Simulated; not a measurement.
# CrCl3K, r2SCAN: a self-consistent calculation at fixed positions

Program: an electronic-structure code (development build), plane waves with its own PAW datasets. The cell is a known structure type with other elements put in, at an estimated volume. It was generated, and needn't be a real material.

## Input

Lengths are in Å, energies in eV and positions fractional. Keys for the starting density, mixing and convergence are left out.

```yaml
crystal:
  lattice:
    - [4.74334473, 0.0, 0.0]
    - [0.0, 4.74334473, 0.0]
    - [0.0, 0.0, 4.74334473]
  atoms:
    - { symbol: Cr, position: [0.5, 0.5, 0.5] }
    - { symbol: Cl, position: [0.5, 0.5, 0.0] }
    - { symbol: Cl, position: [0.0, 0.5, 0.5] }
    - { symbol: Cl, position: [0.5, 0.0, 0.5] }
    - { symbol: K, position: [0.0, 0.0, 0.0] }
kpoints:
  mp_grid: { grid: [4, 4, 4], shift: [0.0, 0.0, 0.0] }
magnetization:
  spin_polarized: false
scf:
  occupations: { method: tetrahedron }
  lower_state_search: "off"
hamiltonian:
  pseudopotentials: { kind: paw }
  xc: r2scan
basis:
  ecutwfc: 500
```

## Result

- Free energy: -8181.6809 eV per cell, -1636.3362 eV per atom (its zero depends on the PAW datasets)
- Valence electrons: 44
- k-points at the start of the run: 10
- Spin: not polarised

Electrons near each atom are the smooth valence density's integral over a sphere (radii in Å: Cr 1.40, Cl 1.28, K 1.40). The spheres may overlap, only waves up to 11 Å⁻¹ are summed, and the values aren't ionic charges.

| Atom | Electrons |
|---|---|
| Cr 1 | 13.36 |
| Cl 2 | 6.34 |
| Cl 3 | 6.34 |
| Cl 4 | 6.34 |
| K 5 | 7.80 |

Long-wave Fourier components of the smooth valence density, as its integral over the cell times exp(-iG·r), in electrons:

| h k l | d, Å | Re | Im |
|---|---|---|---|
| 0 0 1 | 4.743 | -10.1 | 0.00 |
| 0 1 0 | 4.743 | -10.1 | 0.00 |
| 1 0 0 | 4.743 | -10.1 | 0.00 |
| 0 1 1 | 3.354 | 11.4 | 0.00 |
| 0 1 -1 | 3.354 | 11.4 | 0.00 |
| 1 0 1 | 3.354 | 11.4 | 0.00 |
| 1 0 -1 | 3.354 | 11.4 | 0.00 |
| 1 1 0 | 3.354 | 11.4 | 0.00 |
| 1 -1 0 | 3.354 | 11.4 | 0.00 |
| 1 1 1 | 2.739 | 4.97 | 0.00 |
| 1 1 -1 | 2.739 | 4.97 | 0.00 |
| 1 -1 1 | 2.739 | 4.97 | 0.00 |
| 1 -1 -1 | 2.739 | 4.97 | 0.00 |
| 0 0 2 | 2.372 | 18.5 | 0.00 |

This state isn't known to be the ground state.
